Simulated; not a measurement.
# S16B8Ba4, r2SCAN: a self-consistent calculation at fixed positions

Program: an electronic-structure code (development build), plane waves with its own PAW datasets. The cell is a slab in vacuum. It was generated, and needn't be a real material.

## Input

Lengths are in Å, energies in eV and positions fractional. Keys for the starting density, mixing and convergence are left out.

```yaml
crystal:
  lattice:
    - [6.512789, 0.0, 0.0]
    - [2.745115, 7.681431, 0.0]
    - [0.0, 0.0, 28.13145236]
  atoms:
    - { symbol: S, position: [0.555508, 0.003605, 0.47088839] }
    - { symbol: S, position: [0.871863, 0.029753, 0.68563892] }
    - { symbol: S, position: [0.425401, 0.962568, 0.37198511] }
    - { symbol: S, position: [0.757597, 0.959434, 0.57392967] }
    - { symbol: B, position: [0.101171, 0.757428, 0.4483648] }
    - { symbol: B, position: [0.45289, 0.714605, 0.65483298] }
    - { symbol: B, position: [0.679951, 0.27011, 0.3430811] }
    - { symbol: B, position: [0.00056, 0.233568, 0.54988271] }
    - { symbol: B, position: [0.468539, 0.010296, 0.3021529] }
    - { symbol: B, position: [0.782758, 0.027374, 0.52003479] }
    - { symbol: B, position: [0.65224, 0.97051, 0.40812463] }
    - { symbol: B, position: [0.010036, 0.972126, 0.61613593] }
    - { symbol: S, position: [0.442476, 0.266006, 0.31309923] }
    - { symbol: S, position: [0.759915, 0.266544, 0.51990931] }
    - { symbol: S, position: [0.888263, 0.715241, 0.41025567] }
    - { symbol: S, position: [0.226965, 0.722528, 0.61838258] }
    - { symbol: Ba, position: [0.107882, 0.315496, 0.42891265] }
    - { symbol: Ba, position: [0.437957, 0.299655, 0.6372313] }
    - { symbol: Ba, position: [0.258583, 0.711576, 0.32416258] }
    - { symbol: Ba, position: [0.573888, 0.676351, 0.53047427] }
    - { symbol: S, position: [0.806293, 0.099431, 0.38969323] }
    - { symbol: S, position: [0.140606, 0.07452, 0.5958322] }
    - { symbol: S, position: [0.090977, 0.886382, 0.49205707] }
    - { symbol: S, position: [0.403719, 0.894788, 0.6978471] }
    - { symbol: S, position: [0.371234, 0.556668, 0.4329287] }
    - { symbol: S, position: [0.67963, 0.582794, 0.6441214] }
    - { symbol: S, position: [0.775134, 0.434217, 0.33635807] }
    - { symbol: S, position: [0.10264, 0.432059, 0.54332605] }
kpoints:
  mp_grid: { grid: [3, 3, 1], shift: [0.5, 0.0, 0.0] }
magnetization:
  spin_polarized: false
scf:
  occupations: { method: fermi_dirac }
  lower_state_search: "off"
hamiltonian:
  pseudopotentials: { kind: paw }
  xc: r2scan
efield:
  axis: 3
  dipole_correction: true
basis:
  ecutwfc: 500
```

## Result

- Free energy: -39620.0494 eV per cell, -1415.0018 eV per atom (its zero depends on the PAW datasets)
- Energy extrapolated to zero smearing: -39619.9503 eV per cell
- Valence electrons: 160
- k-points at the start of the run: 5
- Spin: not polarised

Electrons near each atom are the smooth valence density's integral over a sphere (radii in Å: S 1.32, B 1.15, Ba 1.40). The spheres may overlap, only waves up to 11 Å⁻¹ are summed, and the values aren't ionic charges.

| Atom | Electrons |
|---|---|
| S 1 | 5.57 |
| S 2 | 5.07 |
| S 3 | 5.65 |
| S 4 | 5.81 |
| B 5 | 3.40 |
| B 6 | 3.90 |
| B 7 | 3.53 |
| B 8 | 3.27 |
| B 9 | 2.38 |
| B 10 | 3.40 |
| B 11 | 3.48 |
| B 12 | 3.57 |
| S 13 | 5.59 |
| S 14 | 5.77 |
| S 15 | 5.52 |
| S 16 | 5.63 |
| Ba 17 | 7.33 |
| Ba 18 | 7.29 |
| Ba 19 | 7.30 |
| Ba 20 | 7.33 |
| S 21 | 5.76 |
| S 22 | 6.12 |
| S 23 | 5.79 |
| S 24 | 5.20 |
| S 25 | 5.37 |
| S 26 | 5.79 |
| S 27 | 5.63 |
| S 28 | 5.35 |

Long-wave Fourier components of the smooth valence density, as its integral over the cell times exp(-iG·r), in electrons:

| h k l | d, Å | Re | Im |
|---|---|---|---|
| 0 0 1 | 28.131 | -117 | -3.27 |
| 0 0 2 | 14.066 | 30.2 | 2.34 |
| 0 0 3 | 9.377 | 26.4 | 1.52 |
| 0 1 0 | 7.681 | 13.9 | 3.05 |
| 0 1 1 | 7.410 | -13.9 | 4.40 |
| 0 1 -1 | 7.410 | -4.24 | -8.50 |
| 0 0 4 | 7.033 | -24.2 | -3.33 |
| 0 1 2 | 6.742 | 3.77 | -3.53 |
| 0 1 -2 | 6.742 | -2.07 | 4.38 |
| 1 0 0 | 6.133 | -9.08 | 0.26 |
| 1 0 1 | 5.992 | -0.41 | 0.07 |
| 1 0 -1 | 5.992 | 1.48 | -4.87 |
| 0 1 3 | 5.942 | 4.82 | -3.84 |
| 0 1 -3 | 5.942 | -2.27 | 3.38 |

This state isn't known to be the ground state.
